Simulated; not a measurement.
# F6MgPd, PBE with spin-orbit coupling: a self-consistent calculation at fixed positions

Program: an electronic-structure code (development build), plane waves with its own PAW datasets. The cell is strained, with displaced atoms. It was generated, and needn't be a real material.

## Input

Lengths are in Å, energies in eV and positions fractional. Keys for the starting density, mixing and convergence are left out.

```yaml
crystal:
  lattice:
    - [2.593058, 4.232654, 0.197669]
    - [-2.833875, 4.37169, 0.092234]
    - [0.175404, -2.717096, 4.371289]
  atoms:
    - { symbol: F, position: [0.189843, 0.679289, 0.718364] }
    - { symbol: F, position: [0.886655, 0.252666, 0.753117] }
    - { symbol: F, position: [0.625435, 0.915995, 0.773448] }
    - { symbol: F, position: [0.74318, 0.390392, 0.234377] }
    - { symbol: F, position: [0.042368, 0.750202, 0.162143] }
    - { symbol: F, position: [0.351058, 0.10845, 0.209254] }
    - { symbol: Mg, position: [0.487726, 0.490065, 0.479494] }
    - { symbol: Pd, position: [0.985867, 0.942141, 0.945462] }
kpoints:
  mp_grid: { grid: [4, 4, 4], shift: [0.5, 0.0, 0.5] }
magnetization:
  noncollinear: true
  spin_orbit: true
scf:
  occupations: { method: fermi_dirac }
hamiltonian:
  pseudopotentials: { kind: paw_fr }
  xc: pbe
basis:
  ecutwfc: 420
```

## Result

- Free energy: -13744.5469 eV per cell, -1718.0684 eV per atom (its zero depends on the PAW datasets)
- Energy extrapolated to zero smearing: -13744.5468 eV per cell
- Valence electrons: 70
- k-points at the start of the run: 32
- Spin: spinor wavefunctions, with every site's spin moment under 0.01 μB

Electrons near each atom are the smooth valence density's integral over a sphere (radii in Å: F 0.96, Mg 1.40, Pd 1.40). The spheres may overlap, only waves up to 11 Å⁻¹ are summed, and the values aren't ionic charges.

| Atom | Electrons |
|---|---|
| F 1 | 7.02 |
| F 2 | 6.68 |
| F 3 | 6.86 |
| F 4 | 6.69 |
| F 5 | 6.86 |
| F 6 | 6.69 |
| Mg 7 | 9.36 |
| Pd 8 | 19.73 |

Long-wave Fourier components of the smooth valence density, as its integral over the cell times exp(-iG·r), in electrons:

| h k l | d, Å | Re | Im |
|---|---|---|---|
| 0 0 1 | 4.457 | 10.7 | 4.52 |
| 0 1 0 | 4.434 | 7.77 | 5.11 |
| 1 0 0 | 4.334 | 10.6 | 3.03 |
| 1 1 -1 | 4.005 | 5.97 | 0.40 |
| 0 1 -1 | 3.845 | 27.4 | -1.76 |
| 1 1 0 | 3.730 | 21.0 | 7.70 |
| 1 0 -1 | 3.598 | 23.5 | -4.67 |
| 1 0 1 | 2.774 | 14.9 | 7.29 |
| 0 1 1 | 2.724 | 12.2 | 11.3 |
| 1 -1 0 | 2.708 | 2.74 | -7.85 |
| 1 2 -1 | 2.589 | 4.63 | 5.65 |
| 1 1 -2 | 2.553 | 10.6 | 0.76 |
| 2 1 -1 | 2.473 | -0.39 | 1.51 |
| 1 -1 1 | 2.361 | -17.7 | -8.77 |

This state isn't known to be the ground state.
